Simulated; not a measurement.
# HoLi4Cl5, PBE: a self-consistent calculation at fixed positions

Program: an electronic-structure code (development build), plane waves with its own PAW datasets. The cell is a known structure type with other elements put in, at an estimated volume. It was generated, and needn't be a real material.

## Input

Lengths are in Å, energies in eV and positions fractional. Keys for the starting density, mixing and convergence are left out.

```yaml
crystal:
  lattice:
    - [0.0, 0.0, 5.10351859]
    - [4.16568297, -4.16568297, 2.55175929]
    - [4.16568297, 4.16568297, -2.55175929]
  atoms:
    - { symbol: Ho, position: [0.0, 0.0, 0.0] }
    - { symbol: Li, position: [0.40318, 0.79487, 0.60123] }
    - { symbol: Li, position: [0.19805, 0.39877, 0.79487] }
    - { symbol: Li, position: [0.59682, 0.20513, 0.39877] }
    - { symbol: Li, position: [0.80195, 0.60123, 0.20513] }
    - { symbol: Cl, position: [0.5, 0.0, 0.0] }
    - { symbol: Cl, position: [0.08289, 0.17642, 0.3422] }
    - { symbol: Cl, position: [0.25931, 0.6578, 0.17642] }
    - { symbol: Cl, position: [0.91711, 0.82358, 0.6578] }
    - { symbol: Cl, position: [0.74069, 0.3422, 0.82358] }
kpoints:
  mp_grid: { grid: [4, 3, 3], shift: [0.0, 0.0, 0.0] }
magnetization:
  spin_polarized: true
scf:
  occupations: { method: fermi_dirac }
hamiltonian:
  pseudopotentials: { kind: paw }
  xc: pbe
basis:
  ecutwfc: 420
```

## Result

- Free energy: -17546.4646 eV per cell, -1754.6465 eV per atom (its zero depends on the PAW datasets)
- Energy extrapolated to zero smearing: -17546.3809 eV per cell
- Valence electrons: 68
- k-points at the start of the run: 19 (the crystal's symmetry wasn't imposed)
- Spin: collinear
- Total spin moment of the cell: about 3.1 μB

Electrons near each atom are the smooth valence density's integral over a sphere (radii in Å: Ho 1.40, Li 1.40, Cl 1.28). The spheres may overlap, only waves up to 11 Å⁻¹ are summed, and the values aren't ionic charges. The spin moments are the program's own, from other spheres that don't overlap.

| Atom | Electrons | Spin moment, μB |
|---|---|---|
| Ho 1 | 19.95 | 3.07 |
| Li 2 | 2.54 | 0.00 |
| Li 3 | 2.55 | 0.00 |
| Li 4 | 2.54 | 0.00 |
| Li 5 | 2.55 | 0.00 |
| Cl 6 | 6.38 | -0.01 |
| Cl 7 | 6.42 | 0.00 |
| Cl 8 | 6.42 | 0.00 |
| Cl 9 | 6.42 | 0.00 |
| Cl 10 | 6.42 | 0.00 |

Long-wave Fourier components of the smooth valence density, as its integral over the cell times exp(-iG·r), in electrons:

| h k l | d, Å | Re | Im |
|---|---|---|---|
| 0 0 1 | 5.891 | 20.4 | 0.00 |
| 0 1 0 | 5.891 | 20.4 | 0.00 |
| 1 0 0 | 4.352 | 17.7 | 0.00 |
| 1 0 -1 | 4.352 | 17.7 | 0.00 |
| 1 1 0 | 4.352 | 17.7 | 0.00 |
| 1 1 -1 | 4.352 | 17.7 | 0.00 |
| 0 1 1 | 4.166 | 14.6 | 0.00 |
| 0 1 -1 | 4.166 | 14.6 | 0.00 |
| 1 0 1 | 3.009 | 4.56 | 0.00 |
| 1 -1 0 | 3.009 | 8.69 | 0.00 |
| 1 1 1 | 3.009 | 8.69 | 0.00 |
| 1 -1 -1 | 3.009 | 4.56 | 0.00 |
| 1 0 -2 | 3.009 | 8.69 | 0.00 |
| 1 2 0 | 3.009 | 4.56 | 0.00 |

This state isn't known to be the ground state. An open f shell has many self-consistent states, and a run often ends in a higher one.
